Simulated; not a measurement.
# GaCo, a composed functional: a self-consistent calculation at fixed positions

Program: an electronic-structure code (development build), plane waves with its own PAW datasets. The cell matches entry 1525477 of the Crystallography Open Database, at 0.971 times its volume per atom.

## Input

Lengths are in Å, energies in eV and positions fractional. Keys for the starting density, mixing and convergence are left out.

```yaml
crystal:
  lattice:
    - [2.8548635, 0.0, 0.0]
    - [0.0, 2.8548635, 0.0]
    - [0.0, 0.0, 2.8548635]
  atoms:
    - { symbol: Ga, position: [0.5, 0.5, 0.5], spin: 0.0 }
    - { symbol: Co, position: [0.0, 0.0, 0.0], spin: 3.0 }
kpoints:
  mp_grid: { grid: [6, 6, 6], shift: [0, 0, 0] }
magnetization:
  spin_polarized: true
scf:
  occupations: { method: gaussian, width: 0.0327 }
hamiltonian:
  pseudopotentials: { kind: paw }
  xc:
    exchange: pbe
    correlation: pbe
    exx: { coeff: 0.196, omega: 0.209 }
basis:
  ecutwfc: 420
```

## Result

- Free energy: -8908.1392 eV per cell, -4454.0696 eV per atom (its zero depends on the PAW datasets)
- Energy extrapolated to zero smearing: -8908.1391 eV per cell
- Valence electrons: 30
- k-points at the start of the run: 20
- Spin: collinear
- Total spin moment of the cell: about 0.6 μB

Electrons near each atom are the smooth valence density's integral over a sphere (radii in Å: Ga 1.40, Co 1.39). The spheres may overlap, only waves up to 11 Å⁻¹ are summed, and the values aren't ionic charges. The spin moments are the program's own, from other spheres that don't overlap.

| Atom | Electrons | Spin moment, μB |
|---|---|---|
| Ga 1 | 12.43 | -0.06 |
| Co 2 | 17.00 | 0.77 |

Long-wave Fourier components of the smooth valence density, as its integral over the cell times exp(-iG·r), in electrons:

| h k l | d, Å | Re | Im |
|---|---|---|---|
| 0 0 1 | 2.855 | 3.51 | 0.00 |
| 0 1 0 | 2.855 | 3.51 | 0.00 |
| 1 0 0 | 2.855 | 3.51 | 0.00 |
| 0 1 1 | 2.019 | 16.6 | 0.00 |
| 0 1 -1 | 2.019 | 16.6 | 0.00 |
| 1 0 1 | 2.019 | 16.6 | 0.00 |
| 1 0 -1 | 2.019 | 16.6 | 0.00 |
| 1 1 0 | 2.019 | 16.6 | 0.00 |
| 1 -1 0 | 2.019 | 16.6 | 0.00 |
| 1 1 1 | 1.648 | 2.05 | 0.00 |
| 1 1 -1 | 1.648 | 2.05 | 0.00 |
| 1 -1 1 | 1.648 | 2.05 | 0.00 |
| 1 -1 -1 | 1.648 | 2.05 | 0.00 |
| 0 0 2 | 1.427 | 11.8 | 0.00 |

This state isn't known to be the ground state.
